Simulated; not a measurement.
# Na4Mg2Pb2, LDA: a self-consistent calculation at fixed positions

Program: an electronic-structure code (development build), plane waves with its own PAW datasets. The cell is strained, with displaced atoms. It was generated, and needn't be a real material.

## Input

Lengths are in Å, energies in eV and positions fractional. Keys for the starting density, mixing and convergence are left out.

```yaml
crystal:
  lattice:
    - [5.017073, 0.070238, 0.080304]
    - [-2.447709, 4.483217, -0.041178]
    - [0.159838, -0.002358, 9.873706]
  atoms:
    - { symbol: Na, position: [0.336228, 0.664426, 0.581198] }
    - { symbol: Na, position: [0.673586, 0.338164, 0.080084] }
    - { symbol: Na, position: [0.33976, 0.675069, 0.917177] }
    - { symbol: Na, position: [0.66791, 0.345643, 0.417901] }
    - { symbol: Mg, position: [0.002676, 0.994684, 0.247321] }
    - { symbol: Mg, position: [0.992621, 0.98623, 0.749884] }
    - { symbol: Pb, position: [0.330667, 0.672361, 0.250358] }
    - { symbol: Pb, position: [0.66788, 0.335399, 0.753634] }
kpoints:
  mp_grid: { grid: [4, 4, 2], shift: [0.0, 0.5, 0.0] }
magnetization:
  spin_polarized: false
scf:
  occupations: { method: fermi_dirac }
  lower_state_search: "off"
hamiltonian:
  pseudopotentials: { kind: paw }
  xc: lda
basis:
  ecutwfc: 420
```

## Result

- Free energy: -32875.8335 eV per cell, -4109.4792 eV per atom (its zero depends on the PAW datasets)
- Energy extrapolated to zero smearing: -32875.8212 eV per cell
- Valence electrons: 84
- k-points at the start of the run: 16
- Spin: not polarised

Electrons near each atom are the smooth valence density's integral over a sphere (radii in Å: Na 1.40, Mg 1.40, Pb 1.40). The spheres may overlap, only waves up to 11 Å⁻¹ are summed, and the values aren't ionic charges.

| Atom | Electrons |
|---|---|
| Na 1 | 8.28 |
| Na 2 | 8.28 |
| Na 3 | 8.28 |
| Na 4 | 8.27 |
| Mg 5 | 8.86 |
| Mg 6 | 8.85 |
| Pb 7 | 12.18 |
| Pb 8 | 12.17 |

Long-wave Fourier components of the smooth valence density, as its integral over the cell times exp(-iG·r), in electrons:

| h k l | d, Å | Re | Im |
|---|---|---|---|
| 0 0 1 | 9.870 | 0.44 | 0.08 |
| 0 0 2 | 4.935 | -22.7 | 0.44 |
| 0 1 0 | 4.517 | -9.50 | 1.81 |
| 1 0 0 | 4.436 | -8.99 | 0.61 |
| 1 -1 0 | 4.334 | -8.96 | -1.17 |
| 0 1 -1 | 4.109 | -3.71 | -0.21 |
| 0 1 1 | 4.106 | 4.99 | -0.26 |
| 1 0 1 | 4.089 | -5.06 | 0.00 |
| 1 -1 1 | 4.010 | 3.20 | 0.15 |
| 1 0 -1 | 4.004 | 5.07 | 0.93 |
| 1 -1 -1 | 3.927 | -4.37 | -0.50 |
| 1 0 2 | 3.346 | -14.1 | -0.70 |
| 0 1 -2 | 3.334 | -14.0 | -0.51 |
| 0 1 2 | 3.330 | -14.0 | -1.39 |

This state isn't known to be the ground state.
